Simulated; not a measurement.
# Bi2O9SrTa2, PBE: a self-consistent calculation at fixed positions

Program: an electronic-structure code (development build), plane waves with its own PAW datasets. The cell is disordered. It was generated, and needn't be a real material.

## Input

Lengths are in Å, energies in eV and positions fractional. Keys for the starting density, mixing and convergence are left out.

```yaml
crystal:
  lattice:
    - [6.078528, -0.567604, 0.574532]
    - [-0.033694, 4.775135, 1.462992]
    - [-0.759677, -1.545523, 6.400015]
  atoms:
    - { symbol: Bi, position: [0.778162, 0.537093, 0.033525] }
    - { symbol: Bi, position: [0.470208, 0.763026, 0.294406] }
    - { symbol: O, position: [0.918332, 0.662923, 0.662701] }
    - { symbol: O, position: [0.126326, 0.614971, 0.174275] }
    - { symbol: O, position: [0.194541, 0.956723, 0.092386] }
    - { symbol: Sr, position: [0.23326, 0.390749, 0.842575] }
    - { symbol: O, position: [0.47625, 0.310342, 0.495739] }
    - { symbol: O, position: [0.725835, 0.125042, 0.221853] }
    - { symbol: O, position: [0.91994, 0.741224, 0.328899] }
    - { symbol: O, position: [0.743084, 0.450906, 0.409827] }
    - { symbol: O, position: [0.644995, 0.423138, 0.714052] }
    - { symbol: O, position: [0.16085, 0.725899, 0.506027] }
    - { symbol: Ta, position: [0.085938, 0.196104, 0.391266] }
    - { symbol: Ta, position: [0.589381, 0.921542, 0.71835] }
kpoints:
  mp_grid: { grid: [3, 4, 3], shift: [0.5, 0.5, 0.0] }
magnetization:
  spin_polarized: false
scf:
  occupations: { method: fermi_dirac }
  lower_state_search: "off"
hamiltonian:
  pseudopotentials: { kind: paw }
  xc: pbe
basis:
  ecutwfc: 420
```

## Result

- Free energy: -53280.8204 eV per cell, -3805.7729 eV per atom (its zero depends on the PAW datasets)
- Energy extrapolated to zero smearing: -53280.6339 eV per cell
- Valence electrons: 120
- k-points at the start of the run: 18
- Spin: not polarised

Electrons near each atom are the smooth valence density's integral over a sphere (radii in Å: Bi 1.40, O 0.95, Sr 1.40, Ta 1.40). The spheres may overlap, only waves up to 11 Å⁻¹ are summed, and the values aren't ionic charges.

| Atom | Electrons |
|---|---|
| Bi 1 | 12.84 |
| Bi 2 | 12.80 |
| O 3 | 5.40 |
| O 4 | 5.57 |
| O 5 | 5.48 |
| Sr 6 | 8.10 |
| O 7 | 5.48 |
| O 8 | 5.50 |
| O 9 | 5.46 |
| O 10 | 5.43 |
| O 11 | 5.49 |
| O 12 | 5.47 |
| Ta 13 | 10.58 |
| Ta 14 | 10.71 |

Long-wave Fourier components of the smooth valence density, as the integral over the cell of the density times exp(-iG·r), in electrons:

| h k l | d, Å | Re | Im |
|---|---|---|---|
| 0 0 1 | 6.615 | -11.7 | -15.6 |
| 1 0 0 | 6.118 | -0.66 | 8.46 |
| 0 1 0 | 4.974 | -14.6 | 12.3 |
| 1 0 1 | 4.497 | -1.26 | -5.96 |
| 1 0 -1 | 4.486 | 6.33 | 10.8 |
| 0 1 1 | 4.097 | 2.34 | -2.22 |
| 1 -1 0 | 3.994 | -5.61 | -9.78 |
| 0 1 -1 | 3.864 | -9.85 | 5.53 |
| 1 1 0 | 3.737 | -6.81 | -8.70 |
| 1 -1 -1 | 3.493 | -3.81 | -6.20 |
| 1 -1 1 | 3.350 | 0.83 | 3.03 |
| 1 1 1 | 3.322 | -15.2 | -16.2 |
| 0 0 2 | 3.308 | -9.40 | 1.83 |
| 1 1 -1 | 3.190 | 6.54 | 5.78 |

This state isn't known to be the ground state.
